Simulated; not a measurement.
# Cl3CsPb, PBEsol: a self-consistent calculation at fixed positions

Program: an electronic-structure code (development build), plane waves with its own PAW datasets. The cell matches entry 1530110 of the Crystallography Open Database, at 1.012 times its volume per atom.

## Input

Lengths are in Å, energies in eV and positions fractional. Keys for the starting density, mixing and convergence are left out.

```yaml
crystal:
  lattice:
    - [5.628315, 0.0, 0.0]
    - [0.0, 5.628315, 0.0]
    - [0.0, 0.0, 5.628315]
  atoms:
    - { symbol: Cl, position: [0.0, 0.5, 0.5] }
    - { symbol: Cl, position: [0.5, 0.0, 0.5] }
    - { symbol: Cl, position: [0.5, 0.5, 0.0] }
    - { symbol: Cs, position: [0.0, 0.0, 0.0] }
    - { symbol: Pb, position: [0.5, 0.5, 0.5] }
kpoints:
  mp_grid: { grid: [3, 3, 3], shift: [0.5, 0.5, 0.5] }
magnetization:
  spin_polarized: false
scf:
  occupations: { method: cold, width: 0.1451 }
  lower_state_search: "off"
hamiltonian:
  pseudopotentials: { kind: paw }
  xc: pbesol
basis:
  ecutwfc: 420
```

## Result

- Free energy: -20530.5215 eV per cell, -4106.1043 eV per atom (its zero depends on the PAW datasets)
- Energy extrapolated to zero smearing: -20530.5215 eV per cell
- Valence electrons: 44
- k-points at the start of the run: 4
- Spin: not polarised

Electrons near each atom are the smooth valence density's integral over a sphere (radii in Å: Cl 1.28, Cs 1.40, Pb 1.40). The spheres may overlap, only waves up to 11 Å⁻¹ are summed, and the values aren't ionic charges.

| Atom | Electrons |
|---|---|
| Cl 1 | 6.19 |
| Cl 2 | 6.19 |
| Cl 3 | 6.19 |
| Cs 4 | 6.66 |
| Pb 5 | 11.84 |

Long-wave Fourier components of the smooth valence density, as its integral over the cell times exp(-iG·r), in electrons:

| h k l | d, Å | Re | Im |
|---|---|---|---|
| 0 0 1 | 5.628 | -10.8 | 0.00 |
| 0 1 0 | 5.628 | -10.8 | 0.00 |
| 1 0 0 | 5.628 | -10.8 | 0.00 |
| 0 1 1 | 3.980 | 9.15 | 0.00 |
| 0 1 -1 | 3.980 | 9.15 | 0.00 |
| 1 0 1 | 3.980 | 9.15 | 0.00 |
| 1 0 -1 | 3.980 | 9.15 | 0.00 |
| 1 1 0 | 3.980 | 9.15 | 0.00 |
| 1 -1 0 | 3.980 | 9.15 | 0.00 |
| 1 1 1 | 3.249 | 7.21 | 0.00 |
| 1 1 -1 | 3.249 | 7.21 | 0.00 |
| 1 -1 1 | 3.249 | 7.21 | 0.00 |
| 1 -1 -1 | 3.249 | 7.21 | 0.00 |
| 0 0 2 | 2.814 | 19.2 | 0.00 |

This state isn't known to be the ground state.
